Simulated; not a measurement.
# Re2I6, PBE: a self-consistent calculation at fixed positions

Program: an electronic-structure code (development build), plane waves with its own PAW datasets. The cell is a known structure type with other elements put in, then strained and with its atoms displaced. It was generated, and needn't be a real material.

## Input

Lengths are in Å, energies in eV and positions fractional. Keys for the starting density, mixing and convergence are left out.

```yaml
crystal:
  lattice:
    - [3.769701, 5.90512, 0.054542]
    - [3.710475, -5.868095, -0.071162]
    - [5.088737, -0.052139, -6.832353]
  atoms:
    - { symbol: Re, position: [0.14133, 0.877956, 0.993577] }
    - { symbol: Re, position: [0.853366, 0.157973, 0.996915] }
    - { symbol: I, position: [0.697159, 0.355832, 0.764886] }
    - { symbol: I, position: [0.634125, 0.315688, 0.240365] }
    - { symbol: I, position: [0.353824, 0.663117, 0.231464] }
    - { symbol: I, position: [0.331924, 0.665682, 0.788628] }
    - { symbol: I, position: [0.016431, 0.016465, 0.727123] }
    - { symbol: I, position: [0.974702, 0.973058, 0.273173] }
kpoints:
  mp_grid: { grid: [4, 4, 3], shift: [0.5, 0.5, 0.0] }
magnetization:
  spin_polarized: false
scf:
  occupations: { method: fermi_dirac }
  lower_state_search: "off"
hamiltonian:
  pseudopotentials: { kind: paw }
  xc: pbe
basis:
  ecutwfc: 420
```

## Result

- Free energy: -66809.8519 eV per cell, -8351.2315 eV per atom (its zero depends on the PAW datasets)
- Energy extrapolated to zero smearing: -66809.7048 eV per cell
- Valence electrons: 132
- k-points at the start of the run: 24
- Spin: not polarised

Electrons near each atom are the smooth valence density's integral over a sphere (radii in Å: Re 1.40, I 1.40). The spheres may overlap, only waves up to 11 Å⁻¹ are summed, and the values aren't ionic charges.

| Atom | Electrons |
|---|---|
| Re 1 | 13.13 |
| Re 2 | 13.16 |
| I 3 | 15.02 |
| I 4 | 14.99 |
| I 5 | 15.00 |
| I 6 | 15.01 |
| I 7 | 15.05 |
| I 8 | 15.06 |

Long-wave Fourier components of the smooth valence density, as its integral over the cell times exp(-iG·r), in electrons:

| h k l | d, Å | Re | Im |
|---|---|---|---|
| 0 0 1 | 6.820 | 29.7 | 0.37 |
| 1 0 1 | 6.063 | 9.61 | 5.12 |
| 0 1 1 | 6.051 | 10.0 | -1.50 |
| 1 -1 0 | 5.885 | -2.86 | -0.12 |
| 1 0 0 | 5.383 | 13.3 | 1.39 |
| 0 1 0 | 5.292 | 14.2 | -0.62 |
| 1 -1 -1 | 4.505 | -11.7 | 5.22 |
| 1 -1 1 | 4.408 | -11.0 | -1.55 |
| 0 1 2 | 4.019 | 10.5 | -2.61 |
| 1 0 2 | 3.987 | 15.1 | -2.02 |
| 1 1 1 | 3.667 | 34.3 | -1.66 |
| 1 1 2 | 3.532 | -45.6 | 2.59 |
| 1 0 -1 | 3.434 | 3.85 | -7.40 |
| 2 -1 1 | 3.433 | -8.41 | -2.99 |

This state isn't known to be the ground state.
